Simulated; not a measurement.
# GdF6Sr2Re, PBE: a self-consistent calculation at fixed positions

Program: an electronic-structure code (development build), plane waves with its own PAW datasets. The cell is a known structure type with other elements put in, then strained and with its atoms displaced. It was generated, and needn't be a real material.

## Input

Lengths are in Å, energies in eV and positions fractional. Keys for the starting density, mixing and convergence are left out.

```yaml
crystal:
  lattice:
    - [-0.159982, 4.538706, 4.479127]
    - [4.1427, 0.085411, 4.233734]
    - [4.206972, 4.357584, 0.021139]
  atoms:
    - { symbol: Gd, position: [0.501264, 0.490945, 0.509416] }
    - { symbol: F, position: [0.746782, 0.237209, 0.261546] }
    - { symbol: F, position: [0.25204, 0.764261, 0.245565] }
    - { symbol: F, position: [0.270678, 0.752583, 0.737158] }
    - { symbol: F, position: [0.747084, 0.25134, 0.759434] }
    - { symbol: F, position: [0.266465, 0.247975, 0.729592] }
    - { symbol: F, position: [0.744236, 0.744243, 0.258257] }
    - { symbol: Sr, position: [0.253062, 0.229773, 0.258714] }
    - { symbol: Sr, position: [0.748911, 0.742636, 0.74303] }
    - { symbol: Re, position: [0.999307, 0.997966, 0.993486] }
kpoints:
  mp_grid: { grid: [4, 4, 4], shift: [0.5, 0.0, 0.5] }
magnetization:
  spin_polarized: false
scf:
  occupations: { method: fermi_dirac }
  lower_state_search: "off"
hamiltonian:
  pseudopotentials: { kind: paw }
  xc: pbe
basis:
  ecutwfc: 420
```

## Result

- Free energy: -32135.1918 eV per cell, -3213.5192 eV per atom (its zero depends on the PAW datasets)
- Energy extrapolated to zero smearing: -32134.7025 eV per cell
- Valence electrons: 95
- k-points at the start of the run: 32
- Spin: not polarised

Electrons near each atom are the smooth valence density's integral over a sphere (radii in Å: Gd 1.40, F 0.96, Sr 1.40, Re 1.40). The spheres may overlap, only waves up to 11 Å⁻¹ are summed, and the values aren't ionic charges.

| Atom | Electrons |
|---|---|
| Gd 1 | 16.45 |
| F 2 | 6.74 |
| F 3 | 6.71 |
| F 4 | 6.76 |
| F 5 | 6.73 |
| F 6 | 6.74 |
| F 7 | 6.73 |
| Sr 8 | 7.96 |
| Sr 9 | 7.96 |
| Re 10 | 13.59 |

Long-wave Fourier components of the smooth valence density, as its integral over the cell times exp(-iG·r), in electrons:

| h k l | d, Å | Re | Im |
|---|---|---|---|
| 1 0 0 | 5.229 | -4.67 | 0.25 |
| 1 1 1 | 4.975 | -1.66 | 0.88 |
| 0 0 1 | 4.952 | -4.72 | 1.29 |
| 0 1 0 | 4.851 | -0.94 | -0.61 |
| 1 0 1 | 4.399 | 24.3 | -0.66 |
| 1 1 0 | 4.335 | 24.2 | -0.93 |
| 0 1 1 | 4.250 | 24.1 | -0.94 |
| 2 1 1 | 3.185 | 18.6 | 0.94 |
| 1 0 -1 | 3.116 | 18.5 | 1.87 |
| 1 -1 0 | 3.087 | 17.9 | -1.93 |
| 1 1 2 | 3.027 | 17.3 | 2.47 |
| 0 1 -1 | 2.999 | 17.0 | 2.66 |
| 1 2 1 | 2.960 | 16.6 | 0.61 |
| 2 0 1 | 2.714 | -3.10 | 1.25 |

This state isn't known to be the ground state.
